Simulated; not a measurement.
# F12Co2Sn2, PBE +U: a self-consistent calculation at fixed positions

Program: an electronic-structure code (development build), plane waves with its own PAW datasets. The cell matches entry 1537435 of the Crystallography Open Database, at 1.043 times its volume per atom.

## Input

Lengths are in Å, energies in eV and positions fractional. Keys for the starting density, mixing and convergence are left out.

```yaml
crystal:
  lattice:
    - [0.0, 3.05116115, 9.42012463]
    - [-2.64237627, -1.52557044, 9.42012463]
    - [2.64237627, -1.52557044, 9.42012463]
  atoms:
    - { symbol: F, position: [0.1055, 0.7035, 0.3155] }
    - { symbol: F, position: [0.6055, 0.2035, 0.8155] }
    - { symbol: F, position: [0.3155, 0.1055, 0.7035] }
    - { symbol: F, position: [0.8155, 0.6055, 0.2035] }
    - { symbol: F, position: [0.2035, 0.8155, 0.6055] }
    - { symbol: F, position: [0.7035, 0.3155, 0.1055] }
    - { symbol: F, position: [0.3945, 0.7965, 0.1845] }
    - { symbol: F, position: [0.8945, 0.2965, 0.6845] }
    - { symbol: F, position: [0.1845, 0.3945, 0.7965] }
    - { symbol: F, position: [0.6845, 0.8945, 0.2965] }
    - { symbol: F, position: [0.2965, 0.6845, 0.8945] }
    - { symbol: F, position: [0.7965, 0.1845, 0.3945] }
    - { symbol: Co, position: [0.25, 0.25, 0.25] }
    - { symbol: Co, position: [0.75, 0.75, 0.75] }
    - { symbol: Sn, position: [0.0, 0.0, 0.0] }
    - { symbol: Sn, position: [0.5, 0.5, 0.5] }
kpoints:
  mp_grid: { grid: [4, 4, 4], shift: [0.0, 0.0, 0.0] }
magnetization:
  spin_polarized: true
scf:
  occupations: { method: fermi_dirac, width: 0.0329 }
hamiltonian:
  pseudopotentials: { kind: paw }
  xc: pbe
  hubbard:
    projectors: all-electron-ortho-atomic
    sites: [{ species: Co, l: d, u_eff: 3.33 }]
basis:
  ecutwfc: 420
```

## Result

- Free energy: -31998.0648 eV per cell, -1999.8790 eV per atom (its zero depends on the PAW datasets)
- Energy extrapolated to zero smearing: -31998.0648 eV per cell
- Valence electrons: 146
- k-points at the start of the run: 14
- Spin: collinear
- Total spin moment of the cell: about 6.0 μB

Electrons near each atom are the smooth valence density's integral over a sphere (radii in Å: F 0.96, Co 1.39, Sn 1.40). The spheres may overlap, only waves up to 11 Å⁻¹ are summed, and the values aren't ionic charges. The spin moments are the program's own, from other spheres that don't overlap.

| Atom | Electrons | Spin moment, μB |
|---|---|---|
| F 1 | 6.67 | 0.02 |
| F 2 | 6.67 | 0.02 |
| F 3 | 6.67 | 0.02 |
| F 4 | 6.67 | 0.02 |
| F 5 | 6.67 | 0.02 |
| F 6 | 6.67 | 0.02 |
| F 7 | 6.67 | 0.02 |
| F 8 | 6.67 | 0.02 |
| F 9 | 6.67 | 0.02 |
| F 10 | 6.67 | 0.02 |
| F 11 | 6.67 | 0.02 |
| F 12 | 6.67 | 0.02 |
| Co 13 | 15.32 | 2.78 |
| Co 14 | 15.32 | 2.78 |
| Sn 15 | 12.65 | 0.00 |
| Sn 16 | 12.65 | 0.00 |

Long-wave Fourier components of the smooth valence density, as its integral over the cell times exp(-iG·r), in electrons:

| h k l | d, Å | Re | Im |
|---|---|---|---|
| 2 2 2 | 4.710 | -7.25 | 0.00 |
| 1 1 0 | 4.354 | 4.15 | 0.00 |
| 1 0 1 | 4.354 | 4.15 | 0.00 |
| 0 1 1 | 4.354 | 4.15 | 0.00 |
| 1 2 1 | 3.841 | 37.7 | 0.00 |
| 1 1 2 | 3.841 | 37.7 | 0.00 |
| 2 1 1 | 3.841 | 37.7 | 0.00 |
| 3 3 2 | 2.796 | 46.0 | 0.00 |
| 2 3 3 | 2.796 | 46.0 | 0.00 |
| 3 2 3 | 2.796 | 46.0 | 0.00 |
| 0 1 -1 | 2.642 | 10.5 | 0.00 |
| 1 0 -1 | 2.642 | 10.5 | 0.00 |
| 1 -1 0 | 2.642 | 10.5 | 0.00 |
| 3 4 3 | 2.405 | -18.0 | 0.00 |

This state isn't known to be the ground state.
